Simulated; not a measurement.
# V2InO8Cl, a composed functional: a self-consistent calculation at fixed positions

Program: an electronic-structure code (development build), plane waves with its own PAW datasets. The cell is a known structure type with other elements put in, at an estimated volume. It was generated, and needn't be a real material.

## Input

Lengths are in Å, energies in eV and positions fractional. Keys for the starting density, mixing and convergence are left out.

```yaml
crystal:
  lattice:
    - [5.49327482, 0.0, 0.0]
    - [-2.74663692, 4.75731543, 0.0]
    - [0.0, 0.0, 7.19876728]
  atoms:
    - { symbol: V, position: [0.3333, 0.6667, 0.24013] }
    - { symbol: V, position: [0.6667, 0.3333, 0.75987] }
    - { symbol: In, position: [0.0, 0.0, 0.0] }
    - { symbol: O, position: [0.3333, 0.6667, 0.4935] }
    - { symbol: O, position: [0.6667, 0.3333, 0.5065] }
    - { symbol: Cl, position: [0.0, 0.0, 0.5] }
    - { symbol: O, position: [0.151, 0.302, 0.1738] }
    - { symbol: O, position: [0.698, 0.849, 0.1738] }
    - { symbol: O, position: [0.151, 0.849, 0.1738] }
    - { symbol: O, position: [0.302, 0.151, 0.8262] }
    - { symbol: O, position: [0.849, 0.698, 0.8262] }
    - { symbol: O, position: [0.849, 0.151, 0.8262] }
kpoints:
  mp_grid: { grid: [4, 4, 3], shift: [0.0, 0.0, 0.5] }
magnetization:
  spin_polarized: false
scf:
  occupations: { method: fermi_dirac }
  lower_state_search: "off"
hamiltonian:
  pseudopotentials: { kind: paw }
  xc:
    exchange: { pbe: { weight: 1.0, kappa: 0.928, mu: 0.2005 } }
    correlation: pbe
basis:
  ecutwfc: 420
```

## Result

- Free energy: -16996.7793 eV per cell, -1416.3983 eV per atom (its zero depends on the PAW datasets)
- Energy extrapolated to zero smearing: -16996.5522 eV per cell
- Valence electrons: 94
- k-points at the start of the run: 17
- Spin: not polarised

Electrons near each atom are the smooth valence density's integral over a sphere (radii in Å: V 1.40, In 1.40, O 0.95, Cl 1.28). The spheres may overlap, only waves up to 11 Å⁻¹ are summed, and the values aren't ionic charges.

| Atom | Electrons |
|---|---|
| V 1 | 13.61 |
| V 2 | 13.61 |
| In 3 | 13.15 |
| O 4 | 5.39 |
| O 5 | 5.39 |
| Cl 6 | 5.77 |
| O 7 | 5.68 |
| O 8 | 5.68 |
| O 9 | 5.68 |
| O 10 | 5.68 |
| O 11 | 5.68 |
| O 12 | 5.68 |

Long-wave Fourier components of the smooth valence density, as its integral over the cell times exp(-iG·r), in electrons:

| h k l | d, Å | Re | Im |
|---|---|---|---|
| 0 0 1 | 7.199 | 11.0 | 0.00 |
| 0 1 0 | 4.757 | 8.53 | 0.00 |
| 1 0 0 | 4.757 | 8.53 | 0.00 |
| 1 -1 0 | 4.757 | 8.52 | 0.00 |
| 0 1 1 | 3.969 | 35.9 | 0.00 |
| 0 1 -1 | 3.969 | -10.1 | 0.00 |
| 1 0 1 | 3.969 | -10.1 | 0.00 |
| 1 0 -1 | 3.969 | 35.9 | 0.00 |
| 1 -1 1 | 3.969 | 35.9 | 0.00 |
| 1 -1 -1 | 3.969 | -10.1 | 0.00 |
| 0 0 2 | 3.599 | -12.6 | 0.00 |
| 0 1 2 | 2.870 | 15.8 | 0.00 |
| 0 1 -2 | 2.870 | 4.02 | 0.00 |
| 1 0 2 | 2.870 | 4.02 | 0.00 |

This state isn't known to be the ground state.
